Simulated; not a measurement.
# YbB2Ru3, PBE: a self-consistent calculation at fixed positions

Program: an electronic-structure code (development build), plane waves with its own PAW datasets. The cell is strained, with displaced atoms. It was generated, and needn't be a real material.

## Input

Lengths are in Å, energies in eV and positions fractional. Keys for the starting density, mixing and convergence are left out.

```yaml
crystal:
  lattice:
    - [2.69863, 4.75765, 0.006028]
    - [-2.778356, 4.80368, 0.115209]
    - [-0.060116, 0.03854, 2.938885]
  atoms:
    - { symbol: Yb, position: [0.02259, 0.007148, 0.028265] }
    - { symbol: B, position: [0.314751, 0.326208, 0.949287] }
    - { symbol: B, position: [0.666346, 0.667216, 0.96677] }
    - { symbol: Ru, position: [0.498569, 0.496902, 0.514864] }
    - { symbol: Ru, position: [0.50668, 0.977336, 0.5116] }
    - { symbol: Ru, position: [0.001518, 0.486405, 0.531178] }
kpoints:
  mp_grid: { grid: [4, 4, 6], shift: [0.0, 0.5, 0.5] }
magnetization:
  spin_polarized: false
scf:
  occupations: { method: fermi_dirac }
  lower_state_search: "off"
hamiltonian:
  pseudopotentials: { kind: paw }
  xc: pbe
basis:
  ecutwfc: 420
```

## Result

- Free energy: -31744.2386 eV per cell, -5290.7064 eV per atom (its zero depends on the PAW datasets)
- Energy extrapolated to zero smearing: -31744.1136 eV per cell
- Valence electrons: 78
- k-points at the start of the run: 48
- Spin: not polarised

Electrons near each atom are the smooth valence density's integral over a sphere (radii in Å: Yb 1.40, B 1.15, Ru 1.40). The spheres may overlap, only waves up to 11 Å⁻¹ are summed, and the values aren't ionic charges.

| Atom | Electrons |
|---|---|
| Yb 1 | 22.19 |
| B 2 | 3.38 |
| B 3 | 3.45 |
| Ru 4 | 15.51 |
| Ru 5 | 15.65 |
| Ru 6 | 15.75 |

Long-wave Fourier components of the smooth valence density, as its integral over the cell times exp(-iG·r), in electrons:

| h k l | d, Å | Re | Im |
|---|---|---|---|
| 0 1 0 | 4.783 | 5.02 | -0.47 |
| 1 1 0 | 4.779 | 4.47 | -5.90 |
| 1 0 0 | 4.717 | 5.06 | -2.67 |
| 0 0 1 | 2.936 | -9.59 | 1.38 |
| 1 2 0 | 2.773 | 8.68 | -4.54 |
| 1 -1 0 | 2.736 | 8.99 | 1.02 |
| 2 1 0 | 2.735 | 8.00 | -5.05 |
| 0 1 1 | 2.557 | 21.7 | -5.64 |
| 1 1 1 | 2.531 | 20.5 | -5.92 |
| 1 0 -1 | 2.518 | 21.7 | 0.36 |
| 1 1 -1 | 2.474 | 20.9 | 2.66 |
| 1 0 1 | 2.469 | 20.8 | -4.73 |
| 0 1 -1 | 2.451 | 20.7 | 3.57 |
| 0 2 0 | 2.391 | 35.0 | 2.43 |

This state isn't known to be the ground state.
